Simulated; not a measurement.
# SbMn2Na3O6, r2SCAN: a self-consistent calculation at fixed positions

Program: an electronic-structure code (development build), plane waves with its own PAW datasets. The cell is strained, with displaced atoms. It was generated, and needn't be a real material.

## Input

Lengths are in Å, energies in eV and positions fractional. Keys for the starting density, mixing and convergence are left out.

```yaml
crystal:
  lattice:
    - [2.767184, 4.785524, -0.024254]
    - [2.619789, -4.700204, -0.083932]
    - [1.929503, -0.005106, -5.369924]
  atoms:
    - { symbol: Sb, position: [0.99638, 0.007298, 0.962791] }
    - { symbol: Mn, position: [0.695773, 0.401459, 0.991223] }
    - { symbol: Mn, position: [0.339521, 0.659672, 0.028973] }
    - { symbol: Na, position: [0.494001, 0.540995, 0.488333] }
    - { symbol: Na, position: [0.858883, 0.191549, 0.467676] }
    - { symbol: Na, position: [0.221031, 0.853224, 0.521269] }
    - { symbol: O, position: [0.612341, 0.91877, 0.231287] }
    - { symbol: O, position: [0.039158, 0.35548, 0.812823] }
    - { symbol: O, position: [0.362318, 0.100391, 0.815573] }
    - { symbol: O, position: [0.986979, 0.637655, 0.202376] }
    - { symbol: O, position: [0.741188, 0.744532, 0.780738] }
    - { symbol: O, position: [0.267476, 0.268449, 0.177073] }
kpoints:
  mp_grid: { grid: [4, 4, 4], shift: [0.0, 0.0, 0.5] }
magnetization:
  spin_polarized: false
scf:
  occupations: { method: gaussian, width: 0.0366 }
  lower_state_search: "off"
hamiltonian:
  pseudopotentials: { kind: paw }
  xc: r2scan
basis:
  ecutwfc: 500
```

## Result

- Free energy: -22182.8666 eV per cell, -1848.5722 eV per atom (its zero depends on the PAW datasets)
- Energy extrapolated to zero smearing: -22182.8663 eV per cell
- Valence electrons: 108
- k-points at the start of the run: 32
- Spin: not polarised

Electrons near each atom are the smooth valence density's integral over a sphere (radii in Å: Sb 1.40, Mn 1.40, Na 1.40, O 0.95). The spheres may overlap, only waves up to 11 Å⁻¹ are summed, and the values aren't ionic charges.

| Atom | Electrons |
|---|---|
| Sb 1 | 14.25 |
| Mn 2 | 14.72 |
| Mn 3 | 14.77 |
| Na 4 | 8.68 |
| Na 5 | 8.51 |
| Na 6 | 8.44 |
| O 7 | 5.70 |
| O 8 | 5.87 |
| O 9 | 5.84 |
| O 10 | 5.69 |
| O 11 | 5.78 |
| O 12 | 5.72 |

Long-wave Fourier components of the smooth valence density, as its integral over the cell times exp(-iG·r), in electrons:

| h k l | d, Å | Re | Im |
|---|---|---|---|
| 0 0 1 | 5.330 | 24.3 | -0.23 |
| 1 -1 0 | 4.741 | 4.13 | 3.69 |
| 1 0 0 | 4.508 | 1.06 | -1.87 |
| 0 1 0 | 4.383 | -4.23 | 2.99 |
| 1 0 1 | 4.141 | 1.38 | 4.54 |
| 0 1 1 | 4.080 | -2.44 | 2.58 |
| 1 -1 -1 | 3.566 | -1.25 | -9.16 |
| 1 -1 1 | 3.518 | 9.68 | 1.31 |
| 1 0 -1 | 3.008 | 3.36 | -2.77 |
| 0 1 -1 | 2.956 | -8.54 | -3.97 |
| 2 -1 0 | 2.718 | 1.61 | 2.08 |
| 1 0 2 | 2.694 | -11.7 | 3.58 |
| 0 1 2 | 2.687 | 1.50 | 6.12 |
| 1 1 1 | 2.673 | 8.84 | -0.32 |

This state isn't known to be the ground state.
